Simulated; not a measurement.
# W4Se8, a composed functional: a self-consistent calculation at fixed positions

Program: an electronic-structure code (development build), plane waves with its own PAW datasets. The cell is a crystal's, with a point defect. It was generated, and needn't be a real material.

## Input

Lengths are in Å, energies in eV and positions fractional. Keys for the starting density, mixing and convergence are left out.

```yaml
crystal:
  lattice:
    - [4.869527, 2.793147, 0.025307]
    - [-1.607602, 2.766173, -0.043209]
    - [3.373844, -0.10543, 12.910969]
  atoms:
    - { symbol: W, position: [0.038922, 0.623714, 0.251155] }
    - { symbol: W, position: [0.542807, 0.123987, 0.248789] }
    - { symbol: W, position: [0.454995, 0.886132, 0.757539] }
    - { symbol: Se, position: [0.967422, 0.384016, 0.753025] }
    - { symbol: Se, position: [0.344471, 0.285585, 0.622674] }
    - { symbol: Se, position: [0.851145, 0.815769, 0.62733] }
    - { symbol: Se, position: [0.277089, 0.033273, 0.126265] }
    - { symbol: Se, position: [0.768666, 0.575667, 0.124021] }
    - { symbol: Se, position: [0.225856, 0.458465, 0.885727] }
    - { symbol: Se, position: [0.722941, 0.945052, 0.879573] }
    - { symbol: W, position: [0.146293, 0.225588, 0.383564] }
    - { symbol: Se, position: [0.623822, 0.670446, 0.371852] }
kpoints:
  mp_grid: { grid: [4, 6, 2], shift: [0.0, 0.0, 0.0] }
magnetization:
  spin_polarized: false
scf:
  occupations: { method: fermi_dirac }
  lower_state_search: "off"
hamiltonian:
  pseudopotentials: { kind: paw }
  xc:
    exchange: { pbe: { weight: 1.0, kappa: 0.479, mu: 0.1042 } }
    correlation: lda
total_charge: -2
basis:
  ecutwfc: 420
```

## Result

- Free energy: -84688.2421 eV per cell, -7057.3535 eV per atom (its zero depends on the PAW datasets)
- Energy extrapolated to zero smearing: -84688.1313 eV per cell
- Valence electrons: 186
- k-points at the start of the run: 28
- Spin: not polarised

Electrons near each atom are the smooth valence density's integral over a sphere (radii in Å: W 1.40, Se 1.40). The spheres may overlap, only waves up to 11 Å⁻¹ are summed, and the values aren't ionic charges.

| Atom | Electrons |
|---|---|
| W 1 | 12.97 |
| W 2 | 13.13 |
| W 3 | 12.86 |
| Se 4 | 15.45 |
| Se 5 | 15.33 |
| Se 6 | 15.35 |
| Se 7 | 15.52 |
| Se 8 | 15.54 |
| Se 9 | 15.39 |
| Se 10 | 15.38 |
| W 11 | 12.71 |
| Se 12 | 15.58 |

Long-wave Fourier components of the smooth valence density, as its integral over the cell times exp(-iG·r), in electrons:

| h k l | d, Å | Re | Im |
|---|---|---|---|
| 0 0 1 | 12.873 | 3.21 | 2.83 |
| 0 0 2 | 6.436 | -47.0 | -1.05 |
| 1 0 1 | 5.495 | 1.70 | 6.20 |
| 1 0 0 | 5.474 | -0.79 | 0.49 |
| 1 0 2 | 4.717 | -3.27 | -5.83 |
| 1 0 -1 | 4.679 | -0.43 | -6.21 |
| 0 0 3 | 4.291 | -1.96 | 1.48 |
| 1 0 3 | 3.811 | 1.03 | 0.18 |
| 1 0 -2 | 3.778 | -1.32 | 1.06 |
| 0 0 4 | 3.218 | -52.0 | 2.51 |
| 0 1 -1 | 3.184 | -3.93 | 0.69 |
| 0 1 0 | 3.164 | -3.83 | 2.96 |
| 1 0 4 | 3.089 | 9.87 | 0.97 |
| 1 0 -3 | 3.064 | -3.09 | 3.50 |

This state isn't known to be the ground state.
